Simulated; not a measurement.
# Ba2Au4S4, PBE: a self-consistent calculation at fixed positions

Program: an electronic-structure code (development build), plane waves with its own PAW datasets. The cell is strained, with displaced atoms. It was generated, and needn't be a real material.

## Input

Lengths are in Å, energies in eV and positions fractional. Keys for the starting density, mixing and convergence are left out.

```yaml
crystal:
  lattice:
    - [0.050696, 6.561316, -0.039031]
    - [6.49061, 0.050696, -0.01695]
    - [3.287614, 3.345061, -6.610131]
  atoms:
    - { symbol: Ba, position: [0.398922, 0.627367, 0.738697] }
    - { symbol: Ba, position: [0.619306, 0.363204, 0.252446] }
    - { symbol: Au, position: [0.989046, 0.499215, 0.50609] }
    - { symbol: Au, position: [0.509024, 0.992498, 0.998115] }
    - { symbol: Au, position: [0.99602, 0.014387, 0.479332] }
    - { symbol: Au, position: [0.990887, 0.002281, 0.010022] }
    - { symbol: S, position: [0.130623, 0.388158, 0.213544] }
    - { symbol: S, position: [0.394848, 0.137298, 0.73878] }
    - { symbol: S, position: [0.849445, 0.613978, 0.776947] }
    - { symbol: S, position: [0.635837, 0.863139, 0.256317] }
kpoints:
  mp_grid: { grid: [3, 3, 3], shift: [0.5, 0.5, 0.5] }
magnetization:
  spin_polarized: false
scf:
  occupations: { method: fermi_dirac, width: 0.0795 }
  lower_state_search: "off"
hamiltonian:
  pseudopotentials: { kind: paw }
  xc: pbe
basis:
  ecutwfc: 420
```

## Result

- Free energy: -68113.6386 eV per cell, -6811.3639 eV per atom (its zero depends on the PAW datasets)
- Energy extrapolated to zero smearing: -68113.6386 eV per cell
- Valence electrons: 120
- k-points at the start of the run: 14
- Spin: not polarised

Electrons near each atom are the smooth valence density's integral over a sphere (radii in Å: Ba 1.40, Au 1.40, S 1.32). The spheres may overlap, only waves up to 11 Å⁻¹ are summed, and the values aren't ionic charges.

| Atom | Electrons |
|---|---|
| Ba 1 | 7.33 |
| Ba 2 | 7.33 |
| Au 3 | 17.73 |
| Au 4 | 17.83 |
| Au 5 | 17.78 |
| Au 6 | 17.90 |
| S 7 | 5.34 |
| S 8 | 5.38 |
| S 9 | 5.31 |
| S 10 | 5.53 |

Long-wave Fourier components of the smooth valence density, as its integral over the cell times exp(-iG·r), in electrons:

| h k l | d, Å | Re | Im |
|---|---|---|---|
| 0 0 1 | 6.582 | 0.95 | -2.37 |
| 1 0 1 | 5.899 | -22.5 | -3.88 |
| 1 0 0 | 5.844 | 21.3 | 5.16 |
| 0 1 1 | 5.833 | 22.4 | -2.17 |
| 0 1 0 | 5.809 | 22.4 | -1.28 |
| 1 1 1 | 4.650 | 0.51 | -0.77 |
| 1 -1 0 | 4.579 | 1.14 | 3.37 |
| 1 1 2 | 3.819 | 4.18 | 1.45 |
| 1 1 0 | 3.776 | -4.58 | -1.18 |
| 1 -1 1 | 3.767 | 4.94 | -0.89 |
| 1 -1 -1 | 3.750 | -4.62 | 4.46 |
| 1 0 2 | 3.667 | 31.5 | 2.20 |
| 0 1 2 | 3.643 | 31.4 | 2.90 |
| 1 0 -1 | 3.627 | -30.7 | 3.69 |

This state isn't known to be the ground state.
